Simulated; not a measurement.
# Tl4Ca2O8, a composed functional: a self-consistent calculation at fixed positions

Program: an electronic-structure code (development build), plane waves with its own PAW datasets. The cell is strained, with displaced atoms. It was generated, and needn't be a real material.

## Input

Lengths are in Å, energies in eV and positions fractional. Keys for the starting density, mixing and convergence are left out.

```yaml
crystal:
  lattice:
    - [3.369836, 0.083499, 0.062947]
    - [1.546544, -5.435938, -0.236556]
    - [-0.198352, -0.509649, -10.223231]
  atoms:
    - { symbol: Tl, position: [0.364351, 0.259535, 0.927719] }
    - { symbol: Tl, position: [0.639681, 0.722338, 0.440901] }
    - { symbol: Tl, position: [0.626603, 0.721021, 0.067653] }
    - { symbol: Tl, position: [0.386049, 0.26308, 0.569858] }
    - { symbol: Ca, position: [0.102729, 0.79883, 0.746205] }
    - { symbol: Ca, position: [0.886461, 0.235138, 0.246481] }
    - { symbol: O, position: [0.266416, 0.43432, 0.375781] }
    - { symbol: O, position: [0.709695, 0.567156, 0.872036] }
    - { symbol: O, position: [0.721886, 0.577686, 0.623918] }
    - { symbol: O, position: [0.299926, 0.411821, 0.125943] }
    - { symbol: O, position: [0.971637, 0.997194, 0.991662] }
    - { symbol: O, position: [0.992886, 0.997397, 0.497234] }
    - { symbol: O, position: [0.456294, 0.083781, 0.746662] }
    - { symbol: O, position: [0.537966, 0.905425, 0.258291] }
kpoints:
  mp_grid: { grid: [6, 4, 2], shift: [0.0, 0.5, 0.0] }
magnetization:
  spin_polarized: false
scf:
  occupations: { method: methfessel_paxton, width: 0.156 }
  lower_state_search: "off"
hamiltonian:
  pseudopotentials: { kind: paw }
  xc: { exchange: rpw86, correlation: lyp }
basis:
  ecutwfc: 420
```

## Result

- Free energy: -54308.6448 eV per cell, -3879.1889 eV per atom (its zero depends on the PAW datasets)
- Energy extrapolated to zero smearing: -54308.6458 eV per cell
- Valence electrons: 120
- k-points at the start of the run: 24
- Spin: not polarised

Electrons near each atom are the smooth valence density's integral over a sphere (radii in Å: Tl 1.40, Ca 1.40, O 0.95). The spheres may overlap, only waves up to 11 Å⁻¹ are summed, and the values aren't ionic charges.

| Atom | Electrons |
|---|---|
| Tl 1 | 11.32 |
| Tl 2 | 11.60 |
| Tl 3 | 11.26 |
| Tl 4 | 11.50 |
| Ca 5 | 8.64 |
| Ca 6 | 8.64 |
| O 7 | 5.64 |
| O 8 | 5.61 |
| O 9 | 5.70 |
| O 10 | 5.65 |
| O 11 | 5.64 |
| O 12 | 5.64 |
| O 13 | 5.75 |
| O 14 | 5.64 |

Long-wave Fourier components of the smooth valence density, as its integral over the cell times exp(-iG·r), in electrons:

| h k l | d, Å | Re | Im |
|---|---|---|---|
| 0 0 1 | 10.181 | -1.01 | 1.29 |
| 0 1 0 | 5.453 | -1.19 | -0.35 |
| 0 0 2 | 5.091 | 10.8 | -0.15 |
| 0 1 1 | 5.014 | -0.15 | 1.24 |
| 0 1 -1 | 4.624 | 0.28 | -3.81 |
| 0 1 2 | 3.916 | -3.85 | 1.86 |
| 0 1 -2 | 3.553 | -3.70 | 0.47 |
| 0 0 3 | 3.394 | -0.84 | 1.05 |
| 1 0 0 | 3.259 | -14.7 | 1.77 |
| 1 1 0 | 3.174 | -13.6 | -0.50 |
| 1 0 -1 | 3.162 | -5.64 | -0.01 |
| 1 0 1 | 3.049 | 4.66 | -0.51 |
| 1 1 -1 | 3.033 | 6.91 | -0.50 |
| 1 1 1 | 3.026 | -5.55 | -0.32 |

This state isn't known to be the ground state.
